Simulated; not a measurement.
# CaTe, PBE: a self-consistent calculation at fixed positions

Program: an electronic-structure code (development build), plane waves with its own PAW datasets. The cell matches entry 1010881 of the Crystallography Open Database, at 1.002 times its volume per atom.

## Input

Lengths are in Å, energies in eV and positions fractional. Keys for the starting density, mixing and convergence are left out.

```yaml
crystal:
  lattice:
    - [0.0, 3.174331, 3.174331]
    - [3.174331, 0.0, 3.174331]
    - [3.174331, 3.174331, 0.0]
  atoms:
    - { symbol: Ca, position: [0.0, 0.0, 0.0], spin: 0.5 }
    - { symbol: Te, position: [0.5, 0.5, 0.5], spin: 0.5 }
kpoints:
  mp_grid: { grid: [5, 5, 5], shift: [0.0, 0.0, 0.0] }
magnetization:
  spin_polarized: true
scf:
  occupations: { method: fermi_dirac, width: 0.0307 }
hamiltonian:
  pseudopotentials: { kind: paw }
  xc: pbe
basis:
  ecutwfc: 420
total_charge: 1.0
```

## Result

- Free energy: -8806.5734 eV per cell, -4403.2867 eV per atom (its zero depends on the PAW datasets)
- Energy extrapolated to zero smearing: -8806.5692 eV per cell
- Valence electrons: 25
- k-points at the start of the run: 10
- Spin: collinear
- Total spin moment of the cell: about 0.5 μB

Electrons near each atom are the smooth valence density's integral over a sphere (radii in Å: Ca 1.40, Te 1.40). The spheres may overlap, only waves up to 11 Å⁻¹ are summed, and the values aren't ionic charges. The spin moments are the program's own, from other spheres that don't overlap.

| Atom | Electrons | Spin moment, μB |
|---|---|---|
| Ca 1 | 8.27 | 0.03 |
| Te 2 | 13.91 | 0.30 |

Long-wave Fourier components of the smooth valence density, as its integral over the cell times exp(-iG·r), in electrons:

| h k l | d, Å | Re | Im |
|---|---|---|---|
| 0 0 1 | 3.665 | -4.47 | 0.00 |
| 0 1 0 | 3.665 | -4.47 | 0.00 |
| 1 0 0 | 3.665 | -4.47 | 0.00 |
| 1 1 1 | 3.665 | -4.47 | 0.00 |
| 0 1 1 | 3.174 | 15.6 | 0.00 |
| 1 0 1 | 3.174 | 15.6 | 0.00 |
| 1 1 0 | 3.174 | 15.6 | 0.00 |
| 1 2 1 | 2.245 | 11.1 | 0.00 |
| 2 1 1 | 2.245 | 11.1 | 0.00 |
| 0 1 -1 | 2.245 | 11.1 | 0.00 |
| 1 0 -1 | 2.245 | 11.1 | 0.00 |
| 1 1 2 | 2.245 | 11.1 | 0.00 |
| 1 -1 0 | 2.245 | 11.1 | 0.00 |
| 0 1 2 | 1.914 | -2.25 | 0.00 |

This state isn't known to be the ground state.
